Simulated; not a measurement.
# S4Sb2N2, a composed functional: a self-consistent calculation at fixed positions

Program: an electronic-structure code (development build), plane waves with its own PAW datasets. The cell is a known structure type with other elements put in, then strained and with its atoms displaced. It was generated, and needn't be a real material.

## Input

Lengths are in Å, energies in eV and positions fractional. Keys for the starting density, mixing and convergence are left out.

```yaml
crystal:
  lattice:
    - [3.831354, 0.010341, -0.056363]
    - [0.011133, 4.166193, 0.061404]
    - [-0.161808, 0.163745, 11.025067]
  atoms:
    - { symbol: S, position: [0.011648, 0.509961, 0.277092] }
    - { symbol: S, position: [0.493111, 0.524736, 0.784318] }
    - { symbol: S, position: [0.94619, 0.509695, 0.713838] }
    - { symbol: S, position: [0.491647, 0.483414, 0.222394] }
    - { symbol: Sb, position: [0.029105, 0.011566, 0.995135] }
    - { symbol: Sb, position: [0.495357, 0.984864, 0.491584] }
    - { symbol: "N", position: [0.506108, 0.462579, 0.993295] }
    - { symbol: "N", position: [0.989069, 0.470297, 0.499249] }
kpoints:
  mp_grid: { grid: [4, 3, 1], shift: [0, 0, 0] }
magnetization:
  spin_polarized: false
scf:
  occupations: { method: methfessel_paxton, width: 0.2555 }
hamiltonian:
  pseudopotentials: { kind: paw }
  xc:
    exchange: hjs_pbesol
    correlation: pbesol
    exx: { coeff: 0.281, omega: 0.296 }
basis:
  ecutwfc: 420
```

## Result

The hybrid ran on the mesh above. Its free energy and density were then corrected to a 5×4×2 mesh, by adding the change that a PBEsol run showed between the two meshes.

- Free energy: -17183.2137 eV per cell, -2147.9017 eV per atom (its zero depends on the PAW datasets)
- Valence electrons: 64
- k-points at the start of the run: 7
- Spin: not polarised

Electrons near each atom are the smooth valence density's integral over a sphere (radii in Å: S 1.32, Sb 1.40, N 1.02). The spheres may overlap, only waves up to 11 Å⁻¹ are summed, and the values aren't ionic charges.

| Atom | Electrons |
|---|---|
| S 1 | 5.64 |
| S 2 | 5.57 |
| S 3 | 5.57 |
| S 4 | 5.64 |
| Sb 5 | 12.60 |
| Sb 6 | 12.58 |
| N 7 | 4.30 |
| N 8 | 4.28 |

Long-wave Fourier components of the smooth valence density, as its integral over the cell times exp(-iG·r), in electrons:

| h k l | d, Å | Re | Im |
|---|---|---|---|
| 0 0 1 | 11.018 | -0.04 | -0.25 |
| 0 0 2 | 5.509 | 16.2 | 2.32 |
| 0 1 0 | 4.165 | -1.30 | -0.77 |
| 0 1 1 | 3.935 | -0.68 | -2.20 |
| 0 1 -1 | 3.858 | 0.89 | -1.72 |
| 1 0 0 | 3.830 | -0.39 | -1.19 |
| 0 0 3 | 3.673 | 0.14 | 0.28 |
| 1 0 -1 | 3.651 | 11.1 | -2.42 |
| 1 0 1 | 3.585 | 8.38 | -1.40 |
| 0 1 2 | 3.371 | 22.6 | -0.41 |
| 0 1 -2 | 3.276 | 22.4 | -3.03 |
| 1 0 -2 | 3.189 | -0.53 | -0.83 |
| 1 0 2 | 3.102 | 0.61 | -2.97 |
| 1 1 0 | 2.828 | -0.08 | -3.54 |

This state isn't known to be the ground state.
